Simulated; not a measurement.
# Ba3Ag3O9, a composed functional: a self-consistent calculation at fixed positions

Program: an electronic-structure code (development build), plane waves with its own PAW datasets. The cell is a known structure type with other elements put in, at an estimated volume. It was generated, and needn't be a real material.

## Input

Lengths are in Å, energies in eV and positions fractional. Keys for the starting density, mixing and convergence are left out.

```yaml
crystal:
  lattice:
    - [2.898029, 5.019532, 0.0]
    - [-2.898029, 5.019532, 0.0]
    - [0.0, -3.346351, 7.14912]
  atoms:
    - { symbol: Ba, position: [0.0, 0.0, 0.0] }
    - { symbol: Ba, position: [0.21859, 0.21859, 0.65577] }
    - { symbol: Ba, position: [0.78141, 0.78141, 0.34423] }
    - { symbol: Ag, position: [0.5, 0.5, 0.5] }
    - { symbol: Ag, position: [0.38145, 0.38145, 0.14435] }
    - { symbol: Ag, position: [0.61855, 0.61855, 0.85565] }
    - { symbol: O, position: [0.7073, 0.2606, 0.6752] }
    - { symbol: O, position: [0.7073, 0.7073, 0.6752] }
    - { symbol: O, position: [0.2606, 0.7073, 0.6752] }
    - { symbol: O, position: [0.2927, 0.7394, 0.3248] }
    - { symbol: O, position: [0.7394, 0.2927, 0.3248] }
    - { symbol: O, position: [0.2927, 0.2927, 0.3248] }
    - { symbol: O, position: [0.5, 0.5, 0.0] }
    - { symbol: O, position: [0.0, 0.5, 0.0] }
    - { symbol: O, position: [0.5, 0.0, 0.0] }
kpoints:
  mp_grid: { grid: [4, 4, 3], shift: [0.5, 0.5, 0.5] }
magnetization:
  spin_polarized: false
scf:
  occupations: { method: fermi_dirac, width: 0.0584 }
  lower_state_search: "off"
hamiltonian:
  pseudopotentials: { kind: paw }
  xc: { exchange: slater, correlation: pbe }
basis:
  ecutwfc: 420
```

## Result

- Free energy: -44283.1907 eV per cell, -2952.2127 eV per atom (its zero depends on the PAW datasets)
- Energy extrapolated to zero smearing: -44283.1703 eV per cell
- Valence electrons: 141
- k-points at the start of the run: 16
- Spin: not polarised

Electrons near each atom are the smooth valence density's integral over a sphere (radii in Å: Ba 1.40, Ag 1.40, O 0.95). The spheres may overlap, only waves up to 11 Å⁻¹ are summed, and the values aren't ionic charges.

| Atom | Electrons |
|---|---|
| Ba 1 | 7.32 |
| Ba 2 | 7.33 |
| Ba 3 | 7.33 |
| Ag 4 | 19.45 |
| Ag 5 | 19.25 |
| Ag 6 | 19.25 |
| O 7 | 5.59 |
| O 8 | 5.59 |
| O 9 | 5.59 |
| O 10 | 5.59 |
| O 11 | 5.59 |
| O 12 | 5.59 |
| O 13 | 5.61 |
| O 14 | 5.61 |
| O 15 | 5.61 |

Long-wave Fourier components of the smooth valence density, as its integral over the cell times exp(-iG·r), in electrons:

| h k l | d, Å | Re | Im |
|---|---|---|---|
| 0 0 1 | 7.149 | 4.87 | 0.00 |
| 1 1 -1 | 4.888 | -42.1 | 0.00 |
| 0 1 0 | 4.888 | -42.1 | 0.00 |
| 1 0 0 | 4.888 | -42.1 | 0.00 |
| 0 1 -1 | 4.546 | 19.1 | 0.00 |
| 1 0 -1 | 4.546 | 19.1 | 0.00 |
| 1 1 0 | 4.546 | 19.1 | 0.00 |
| 1 1 -2 | 3.664 | -12.9 | 0.00 |
| 1 0 1 | 3.664 | -12.9 | 0.00 |
| 0 1 1 | 3.664 | -12.9 | 0.00 |
| 0 0 2 | 3.575 | 5.67 | 0.00 |
| 0 1 -2 | 3.261 | 11.0 | 0.00 |
| 1 0 -2 | 3.261 | 11.0 | 0.00 |
| 1 1 1 | 3.261 | 11.0 | 0.00 |

This state isn't known to be the ground state.
